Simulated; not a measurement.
# Cs6Bi2, r2SCAN: a self-consistent calculation at fixed positions

Program: an electronic-structure code (development build), plane waves with its own PAW datasets. The cell is a known structure type with other elements put in, at an estimated volume. It was generated, and needn't be a real material.

## Input

Lengths are in Å, energies in eV and positions fractional. Keys for the starting density, mixing and convergence are left out.

```yaml
crystal:
  lattice:
    - [8.659433, 0.0, 0.0]
    - [-4.329716, 7.499289, 0.0]
    - [0.0, 0.0, 4.94322]
  atoms:
    - { symbol: Cs, position: [0.3877, 0.3019, 0.25] }
    - { symbol: Cs, position: [0.0858, 0.3877, 0.75] }
    - { symbol: Cs, position: [0.6981, 0.0858, 0.25] }
    - { symbol: Cs, position: [0.6123, 0.6981, 0.75] }
    - { symbol: Cs, position: [0.9142, 0.6123, 0.25] }
    - { symbol: Cs, position: [0.3019, 0.9142, 0.75] }
    - { symbol: Bi, position: [0.3333, 0.6667, 0.25] }
    - { symbol: Bi, position: [0.6666, 0.3333, 0.75] }
kpoints:
  mp_grid: { grid: [3, 3, 4], shift: [0.0, 0.0, 0.5] }
magnetization:
  spin_polarized: false
scf:
  occupations: { method: fermi_dirac }
  lower_state_search: "off"
hamiltonian:
  pseudopotentials: { kind: paw }
  xc: r2scan
basis:
  ecutwfc: 500
```

## Result

- Free energy: -58936.6174 eV per cell, -7367.0772 eV per atom (its zero depends on the PAW datasets)
- Energy extrapolated to zero smearing: -58936.5727 eV per cell
- Valence electrons: 84
- k-points at the start of the run: 10
- Spin: not polarised

Electrons near each atom are the smooth valence density's integral over a sphere (radii in Å: Cs 1.40, Bi 1.40). The spheres may overlap, only waves up to 11 Å⁻¹ are summed, and the values aren't ionic charges.

| Atom | Electrons |
|---|---|
| Cs 1 | 6.76 |
| Cs 2 | 6.76 |
| Cs 3 | 6.76 |
| Cs 4 | 6.76 |
| Cs 5 | 6.76 |
| Cs 6 | 6.76 |
| Bi 7 | 13.21 |
| Bi 8 | 13.21 |

Long-wave Fourier components of the smooth valence density, as its integral over the cell times exp(-iG·r), in electrons:

| h k l | d, Å | Re | Im |
|---|---|---|---|
| 1 0 0 | 7.499 | -17.1 | 0.00 |
| 0 1 0 | 7.499 | -17.1 | 0.00 |
| 1 -1 0 | 7.499 | -17.1 | 0.00 |
| 1 1 0 | 4.330 | 10.3 | 0.01 |
| 2 -1 0 | 4.330 | 10.3 | 0.01 |
| 1 -2 0 | 4.330 | 10.3 | 0.01 |
| 1 0 1 | 4.127 | -10.7 | -0.01 |
| 1 0 -1 | 4.127 | 10.7 | 0.01 |
| 0 1 1 | 4.127 | 10.7 | 0.00 |
| 0 1 -1 | 4.127 | -10.7 | 0.00 |
| 1 -1 1 | 4.127 | 10.7 | 0.01 |
| 1 -1 -1 | 4.127 | -10.7 | -0.01 |
| 2 0 0 | 3.750 | -11.6 | -0.01 |
| 0 2 0 | 3.750 | -11.6 | 0.00 |

This state isn't known to be the ground state.
